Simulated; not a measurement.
# Sm4O4, PBE: a self-consistent calculation at fixed positions

Program: an electronic-structure code (development build), plane waves with its own PAW datasets. The cell is a slab in vacuum. It was generated, and needn't be a real material.

## Input

Lengths are in Å, energies in eV and positions fractional. Keys for the starting density, mixing and convergence are left out.

```yaml
crystal:
  lattice:
    - [3.391114, 0.0, 0.0]
    - [1.781586, -2.955782, 0.0]
    - [0.0, 0.0, 23.692974]
  atoms:
    - { symbol: Sm, position: [0.130231, 0.977724, 0.033038] }
    - { symbol: Sm, position: [0.516239, 0.279849, 0.146429] }
    - { symbol: Sm, position: [0.800335, 0.62378, 0.265314] }
    - { symbol: Sm, position: [0.289475, 0.923178, 0.389114] }
    - { symbol: O, position: [0.836793, 0.697621, 0.093265] }
    - { symbol: O, position: [0.24086, 0.918809, 0.215749] }
    - { symbol: O, position: [0.503359, 0.353902, 0.321097] }
    - { symbol: O, position: [0.834799, 0.6156, 0.443023] }
kpoints:
  mp_grid: { grid: [6, 6, 1], shift: [0.5, 0.0, 0.0] }
magnetization:
  spin_polarized: false
scf:
  occupations: { method: fermi_dirac }
  lower_state_search: "off"
hamiltonian:
  pseudopotentials: { kind: paw }
  xc: pbe
basis:
  ecutwfc: 420
```

## Result

- Free energy: -35239.7966 eV per cell, -4404.9746 eV per atom (its zero depends on the PAW datasets)
- Energy extrapolated to zero smearing: -35238.6219 eV per cell
- Valence electrons: 88
- k-points at the start of the run: 18
- Spin: not polarised

Electrons near each atom are the smooth valence density's integral over a sphere (radii in Å: Sm 1.40, O 0.95). The spheres may overlap, only waves up to 11 Å⁻¹ are summed, and the values aren't ionic charges.

| Atom | Electrons |
|---|---|
| Sm 1 | 13.94 |
| Sm 2 | 14.06 |
| Sm 3 | 14.24 |
| Sm 4 | 13.99 |
| O 5 | 5.74 |
| O 6 | 5.75 |
| O 7 | 5.70 |
| O 8 | 5.59 |

Long-wave Fourier components of the smooth valence density, as its integral over the cell times exp(-iG·r), in electrons:

| h k l | d, Å | Re | Im |
|---|---|---|---|
| 0 0 1 | 23.693 | 9.42 | -58.3 |
| 0 0 2 | 11.847 | -4.65 | -2.44 |
| 0 0 3 | 7.898 | 7.73 | -17.2 |
| 0 0 4 | 5.923 | -3.18 | -3.17 |
| 0 0 5 | 4.739 | 6.82 | -10.8 |
| 0 0 6 | 3.949 | -7.57 | -2.82 |
| 0 0 7 | 3.385 | 11.5 | 2.44 |
| 1 1 0 | 2.978 | 0.05 | -10.1 |
| 0 0 8 | 2.962 | 7.01 | -16.0 |
| 0 1 0 | 2.956 | 4.64 | 8.53 |
| 1 1 1 | 2.955 | 2.59 | 8.32 |
| 1 1 -1 | 2.955 | 11.2 | 4.28 |
| 0 1 1 | 2.933 | 10.3 | -3.47 |
| 0 1 -1 | 2.933 | 1.61 | -6.21 |

This state isn't known to be the ground state.
